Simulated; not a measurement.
# Zr4O4S4Yb2In2, PBE: a self-consistent calculation at fixed positions

Program: an electronic-structure code (development build), plane waves with its own PAW datasets. The cell is a stack of two films. It was generated, and needn't be a real material.

## Input

Lengths are in Å, energies in eV and positions fractional. Keys for the starting density, mixing and convergence are left out.

```yaml
crystal:
  lattice:
    - [4.701878, 0.143981, 0.092181]
    - [-0.167876, -5.784282, 0.020247]
    - [0.226257, -0.042622, 11.233361]
  atoms:
    - { symbol: Zr, position: [0.206977, 0.250461, 0.180196] }
    - { symbol: Zr, position: [0.702471, 0.633146, 0.118766] }
    - { symbol: Zr, position: [0.602521, 0.139451, 0.482503] }
    - { symbol: Zr, position: [0.077827, 0.757528, 0.417869] }
    - { symbol: O, position: [0.832638, 0.880371, 0.557094] }
    - { symbol: O, position: [0.322831, 0.023841, 0.348068] }
    - { symbol: O, position: [0.960069, 0.510078, 0.257069] }
    - { symbol: O, position: [0.463682, 0.357018, 0.043845] }
    - { symbol: S, position: [0.472517, 0.517219, 0.34416] }
    - { symbol: S, position: [0.969074, 0.373, 0.55881] }
    - { symbol: S, position: [0.329283, 0.878501, 0.04025] }
    - { symbol: S, position: [0.819464, 0.022794, 0.257229] }
    - { symbol: Yb, position: [0.109945, 0.120488, 0.713632] }
    - { symbol: Yb, position: [0.103495, 0.619527, 0.896382] }
    - { symbol: In, position: [0.608726, 0.615682, 0.712477] }
    - { symbol: In, position: [0.600255, 0.114725, 0.896447] }
kpoints:
  mp_grid: { grid: [4, 3, 2], shift: [0.5, 0.5, 0.5] }
magnetization:
  spin_polarized: false
scf:
  occupations: { method: fermi_dirac, width: 0.0884 }
  lower_state_search: "off"
hamiltonian:
  pseudopotentials: { kind: paw }
  xc: pbe
basis:
  ecutwfc: 420
```

## Result

- Free energy: -61411.0019 eV per cell, -3838.1876 eV per atom (its zero depends on the PAW datasets)
- Energy extrapolated to zero smearing: -61410.8817 eV per cell
- Valence electrons: 170
- k-points at the start of the run: 12
- Spin: not polarised

Electrons near each atom are the smooth valence density's integral over a sphere (radii in Å: Zr 1.40, O 0.95, S 1.32, Yb 1.40, In 1.40). The spheres may overlap, only waves up to 11 Å⁻¹ are summed, and the values aren't ionic charges.

| Atom | Electrons |
|---|---|
| Zr 1 | 10.31 |
| Zr 2 | 10.11 |
| Zr 3 | 10.19 |
| Zr 4 | 10.21 |
| O 5 | 5.70 |
| O 6 | 5.72 |
| O 7 | 5.67 |
| O 8 | 5.74 |
| S 9 | 5.45 |
| S 10 | 5.62 |
| S 11 | 5.62 |
| S 12 | 5.55 |
| Yb 13 | 22.17 |
| Yb 14 | 22.18 |
| In 15 | 11.40 |
| In 16 | 11.56 |

Long-wave Fourier components of the smooth valence density, as its integral over the cell times exp(-iG·r), in electrons:

| h k l | d, Å | Re | Im |
|---|---|---|---|
| 0 0 1 | 11.226 | 5.46 | 11.5 |
| 0 1 0 | 5.776 | 0.74 | -1.63 |
| 0 0 2 | 5.613 | -8.75 | 8.58 |
| 0 1 1 | 5.155 | -17.5 | 12.7 |
| 0 1 -1 | 5.117 | -20.8 | -0.39 |
| 1 0 0 | 4.693 | 15.9 | -11.3 |
| 1 0 1 | 4.393 | -1.75 | 2.12 |
| 1 0 -1 | 4.269 | -9.87 | -20.6 |
| 0 1 2 | 4.044 | -16.7 | 9.28 |
| 0 1 -2 | 4.007 | 13.3 | 13.4 |
| 1 -1 0 | 3.754 | 3.93 | -12.8 |
| 0 0 3 | 3.742 | 0.12 | -1.27 |
| 1 0 2 | 3.674 | -1.60 | 12.3 |
| 1 -1 1 | 3.588 | -19.4 | 2.47 |

This state isn't known to be the ground state.
